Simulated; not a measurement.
# Au2Br6Cs2, PBE: a self-consistent calculation at fixed positions

Program: an electronic-structure code (development build), plane waves with its own PAW datasets. The cell is strained, with displaced atoms. It was generated, and needn't be a real material.

## Input

Lengths are in Å, energies in eV and positions fractional. Keys for the starting density, mixing and convergence are left out.

```yaml
crystal:
  lattice:
    - [-0.1716, 7.812377, -0.037825]
    - [7.459432, -0.1716, -0.402774]
    - [3.937408, 3.84795, -5.721385]
  atoms:
    - { symbol: Au, position: [0.026306, 0.017389, 0.958349] }
    - { symbol: Au, position: [0.521702, 0.492675, 0.998918] }
    - { symbol: Br, position: [0.216108, 0.20497, 0.984913] }
    - { symbol: Br, position: [0.28595, 0.817953, 0.935505] }
    - { symbol: Br, position: [0.788241, 0.773544, 0.04516] }
    - { symbol: Br, position: [0.771902, 0.223168, 0.043111] }
    - { symbol: Br, position: [0.670955, 0.674477, 0.626931] }
    - { symbol: Br, position: [0.300525, 0.286017, 0.457789] }
    - { symbol: Cs, position: [0.756428, 0.264749, 0.482864] }
    - { symbol: Cs, position: [0.271419, 0.814555, 0.480715] }
kpoints:
  mp_grid: { grid: [3, 3, 4], shift: [0.5, 0.5, 0.0] }
magnetization:
  spin_polarized: false
scf:
  occupations: { method: fermi_dirac }
  lower_state_search: "off"
hamiltonian:
  pseudopotentials: { kind: paw }
  xc: pbe
basis:
  ecutwfc: 420
```

## Result

- Free energy: -54343.7499 eV per cell, -5434.3750 eV per atom (its zero depends on the PAW datasets)
- Energy extrapolated to zero smearing: -54343.7456 eV per cell
- Valence electrons: 98
- k-points at the start of the run: 19
- Spin: not polarised

Electrons near each atom are the smooth valence density's integral over a sphere (radii in Å: Au 1.40, Br 1.40, Cs 1.40). The spheres may overlap, only waves up to 11 Å⁻¹ are summed, and the values aren't ionic charges.

| Atom | Electrons |
|---|---|
| Au 1 | 18.48 |
| Au 2 | 18.14 |
| Br 3 | 6.49 |
| Br 4 | 6.07 |
| Br 5 | 6.61 |
| Br 6 | 6.06 |
| Br 7 | 6.64 |
| Br 8 | 6.15 |
| Cs 9 | 6.69 |
| Cs 10 | 6.69 |

Long-wave Fourier components of the smooth valence density, as its integral over the cell times exp(-iG·r), in electrons:

| h k l | d, Å | Re | Im |
|---|---|---|---|
| 0 1 1 | 6.476 | -0.23 | 2.14 |
| 1 0 1 | 6.398 | 7.14 | 3.16 |
| 1 0 0 | 6.317 | -3.26 | -0.79 |
| 0 1 0 | 5.859 | 3.60 | -3.78 |
| 1 -1 0 | 5.506 | 31.0 | -6.54 |
| 0 0 1 | 5.477 | 31.2 | 4.99 |
| 1 1 1 | 5.260 | 32.3 | -1.67 |
| 1 -1 -1 | 4.027 | 29.8 | -7.18 |
| 1 1 2 | 3.966 | 31.1 | 3.34 |
| 2 0 1 | 3.903 | 30.1 | -2.73 |
| 1 -1 1 | 3.754 | 29.4 | 3.37 |
| 0 2 1 | 3.711 | 28.5 | -0.06 |
| 1 1 0 | 3.642 | 28.3 | -11.2 |
| 0 1 2 | 3.425 | 5.55 | 1.96 |

This state isn't known to be the ground state.
